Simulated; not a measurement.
# Ru4Nb2, PBE: a self-consistent calculation at fixed positions

Program: an electronic-structure code (development build), plane waves with its own PAW datasets. The cell is a known structure type with other elements put in, then strained and with its atoms displaced. It was generated, and needn't be a real material.

## Input

Lengths are in Å, energies in eV and positions fractional. Keys for the starting density, mixing and convergence are left out.

```yaml
crystal:
  lattice:
    - [0.001629, 3.428473, 3.434224]
    - [3.459533, -0.036682, 3.472536]
    - [3.420362, 3.427614, 0.002489]
  atoms:
    - { symbol: Ru, position: [0.625533, 0.625934, 0.622997] }
    - { symbol: Ru, position: [0.129576, 0.614714, 0.622603] }
    - { symbol: Ru, position: [0.627092, 0.631869, 0.135187] }
    - { symbol: Ru, position: [0.631321, 0.132562, 0.616352] }
    - { symbol: Nb, position: [0.005057, 0.991499, 0.999541] }
    - { symbol: Nb, position: [0.247861, 0.25641, 0.234916] }
kpoints:
  mp_grid: { grid: [5, 5, 5], shift: [0.5, 0.5, 0.5] }
magnetization:
  spin_polarized: false
scf:
  occupations: { method: fermi_dirac }
  lower_state_search: "off"
hamiltonian:
  pseudopotentials: { kind: paw }
  xc: pbe
basis:
  ecutwfc: 420
```

## Result

- Free energy: -32617.9047 eV per cell, -5436.3175 eV per atom (its zero depends on the PAW datasets)
- Energy extrapolated to zero smearing: -32617.8058 eV per cell
- Valence electrons: 90
- k-points at the start of the run: 63
- Spin: not polarised

Electrons near each atom are the smooth valence density's integral over a sphere (radii in Å: Ru 1.40, Nb 1.40). The spheres may overlap, only waves up to 11 Å⁻¹ are summed, and the values aren't ionic charges.

| Atom | Electrons |
|---|---|
| Ru 1 | 16.03 |
| Ru 2 | 16.03 |
| Ru 3 | 16.05 |
| Ru 4 | 15.99 |
| Nb 5 | 11.54 |
| Nb 6 | 11.56 |

Long-wave Fourier components of the smooth valence density, as its integral over the cell times exp(-iG·r), in electrons:

| h k l | d, Å | Re | Im |
|---|---|---|---|
| 0 1 0 | 4.023 | -8.89 | 7.94 |
| 1 1 1 | 3.966 | -9.38 | -6.81 |
| 1 0 0 | 3.964 | -7.61 | 7.91 |
| 0 0 1 | 3.962 | -8.36 | 6.81 |
| 1 1 0 | 3.452 | -0.15 | 0.36 |
| 1 0 1 | 3.446 | 1.29 | -1.12 |
| 0 1 1 | 3.439 | 2.03 | -0.01 |
| 0 1 -1 | 2.451 | 10.4 | 0.44 |
| 1 2 1 | 2.451 | 10.2 | 0.84 |
| 1 -1 0 | 2.447 | 10.4 | 0.76 |
| 2 1 1 | 2.426 | 10.1 | -1.38 |
| 1 0 -1 | 2.422 | 10.2 | -1.50 |
| 1 1 2 | 2.421 | 10.2 | 2.95 |
| 1 2 0 | 2.095 | 14.6 | 11.5 |

This state isn't known to be the ground state.
